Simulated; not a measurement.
# Rh2Si2Ge, r2SCAN: a self-consistent calculation at fixed positions

Program: an electronic-structure code (development build), plane waves with its own PAW datasets. The cell is a crystal's, with a point defect. It was generated, and needn't be a real material.

## Input

Lengths are in Å, energies in eV and positions fractional. Keys for the starting density, mixing and convergence are left out.

```yaml
crystal:
  lattice:
    - [-2.990563, 5.895516, 2.762448]
    - [2.91385, -0.103188, 2.892111]
    - [2.806917, 2.854063, 0.003745]
  atoms:
    - { symbol: Rh, position: [0.13758, 0.370771, 0.190088] }
    - { symbol: Rh, position: [0.611693, 0.8195, 0.274987] }
    - { symbol: Si, position: [0.996413, 0.98839, 0.016724] }
    - { symbol: Si, position: [0.494155, 0.555531, 0.003794] }
    - { symbol: Ge, position: [0.852998, 0.65239, 0.840083] }
kpoints:
  mp_grid: { grid: [3, 5, 6], shift: [0.5, 0.0, 0.0] }
magnetization:
  spin_polarized: false
scf:
  occupations: { method: gaussian, width: 0.2334 }
  lower_state_search: "off"
hamiltonian:
  pseudopotentials: { kind: paw }
  xc: r2scan
basis:
  ecutwfc: 500
```

## Result

- Free energy: -18410.1258 eV per cell, -3682.0252 eV per atom (its zero depends on the PAW datasets)
- Energy extrapolated to zero smearing: -18410.0921 eV per cell
- Valence electrons: 56
- k-points at the start of the run: 46
- Spin: not polarised

Electrons near each atom are the smooth valence density's integral over a sphere (radii in Å: Rh 1.40, Si 1.40, Ge 1.40). The spheres may overlap, only waves up to 11 Å⁻¹ are summed, and the values aren't ionic charges.

| Atom | Electrons |
|---|---|
| Rh 1 | 16.28 |
| Rh 2 | 16.50 |
| Si 3 | 3.66 |
| Si 4 | 3.72 |
| Ge 5 | 13.26 |

Long-wave Fourier components of the smooth valence density, as its integral over the cell times exp(-iG·r), in electrons:

| h k l | d, Å | Re | Im |
|---|---|---|---|
| 1 0 0 | 6.675 | 5.90 | 8.32 |
| 0 1 0 | 3.512 | -9.16 | 11.4 |
| 1 0 1 | 3.478 | -0.18 | 6.85 |
| 0 1 1 | 3.442 | -11.3 | -2.16 |
| 1 -1 0 | 3.439 | 10.4 | 13.8 |
| 2 0 0 | 3.338 | 0.02 | -13.0 |
| 1 1 1 | 3.282 | -10.1 | 13.2 |
| 0 0 1 | 3.275 | 10.5 | -13.6 |
| 2 0 1 | 2.924 | -28.0 | 0.30 |
| 1 -1 -1 | 2.876 | -23.8 | -0.78 |
| 1 1 0 | 2.857 | -27.3 | -3.72 |
| 2 -1 0 | 2.744 | 8.65 | -3.33 |
| 2 1 1 | 2.615 | 3.78 | -8.62 |
| 1 0 -1 | 2.593 | 12.8 | -5.57 |

This state isn't known to be the ground state.
